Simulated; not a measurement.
# K2Sb2Al2O7, PBE: a self-consistent calculation at fixed positions

Program: an electronic-structure code (development build), plane waves with its own PAW datasets. The cell is strained, with displaced atoms. It was generated, and needn't be a real material.

## Input

Lengths are in Å, energies in eV and positions fractional. Keys for the starting density, mixing and convergence are left out.

```yaml
crystal:
  lattice:
    - [5.722086, 0.186033, -0.035214]
    - [-2.699934, 4.734097, -0.075994]
    - [-0.050297, -0.154375, 8.20449]
  atoms:
    - { symbol: K, position: [0.325192, 0.668865, 0.598213] }
    - { symbol: K, position: [0.647305, 0.302626, 0.43103] }
    - { symbol: Sb, position: [0.305549, 0.627009, 0.146592] }
    - { symbol: Sb, position: [0.670685, 0.342722, 0.857948] }
    - { symbol: Al, position: [0.986778, 0.991924, 0.205877] }
    - { symbol: Al, position: [0.01138, 0.990018, 0.793399] }
    - { symbol: O, position: [0.168216, 0.821926, 0.296708] }
    - { symbol: O, position: [0.152209, 0.327044, 0.303621] }
    - { symbol: O, position: [0.646929, 0.839684, 0.313196] }
    - { symbol: O, position: [0.847642, 0.157943, 0.717707] }
    - { symbol: O, position: [0.341847, 0.157719, 0.721037] }
    - { symbol: O, position: [0.835362, 0.658602, 0.720466] }
    - { symbol: O, position: [0.018186, 0.010965, 0.991942] }
kpoints:
  mp_grid: { grid: [4, 4, 3], shift: [0.0, 0.5, 0.0] }
magnetization:
  spin_polarized: false
scf:
  occupations: { method: cold, width: 0.1642 }
  lower_state_search: "off"
hamiltonian:
  pseudopotentials: { kind: paw }
  xc: pbe
basis:
  ecutwfc: 420
```

## Result

- Free energy: -21100.5336 eV per cell, -1623.1180 eV per atom (its zero depends on the PAW datasets)
- Energy extrapolated to zero smearing: -21100.5336 eV per cell
- Valence electrons: 96
- k-points at the start of the run: 24
- Spin: not polarised

Electrons near each atom are the smooth valence density's integral over a sphere (radii in Å: K 1.40, Sb 1.40, Al 1.40, O 0.95). The spheres may overlap, only waves up to 11 Å⁻¹ are summed, and the values aren't ionic charges.

| Atom | Electrons |
|---|---|
| K 1 | 7.84 |
| K 2 | 7.85 |
| Sb 3 | 13.26 |
| Sb 4 | 13.39 |
| Al 5 | 3.70 |
| Al 6 | 5.26 |
| O 7 | 5.71 |
| O 8 | 5.75 |
| O 9 | 5.61 |
| O 10 | 5.76 |
| O 11 | 5.76 |
| O 12 | 5.83 |
| O 13 | 5.85 |

Long-wave Fourier components of the smooth valence density, as the integral over the cell of the density times exp(-iG·r), in electrons:

| h k l | d, Å | Re | Im |
|---|---|---|---|
| 0 0 1 | 8.200 | 0.63 | 2.05 |
| 1 0 0 | 5.061 | -2.92 | -2.24 |
| 0 1 0 | 4.817 | -5.86 | -1.99 |
| 1 -1 0 | 4.778 | -5.85 | 0.56 |
| 1 0 -1 | 4.364 | 24.5 | -0.16 |
| 1 0 1 | 4.252 | -13.8 | -1.05 |
| 0 1 -1 | 4.223 | -15.7 | -2.20 |
| 1 -1 1 | 4.146 | 24.4 | -0.48 |
| 1 -1 -1 | 4.111 | -14.4 | -2.24 |
| 0 0 2 | 4.100 | -22.2 | 3.68 |
| 0 1 1 | 4.087 | 16.4 | 0.02 |
| 1 0 -2 | 3.232 | 18.6 | 2.39 |
| 0 1 -2 | 3.182 | -17.8 | -5.14 |
| 1 0 2 | 3.142 | -21.9 | 0.46 |

This state isn't known to be the ground state.
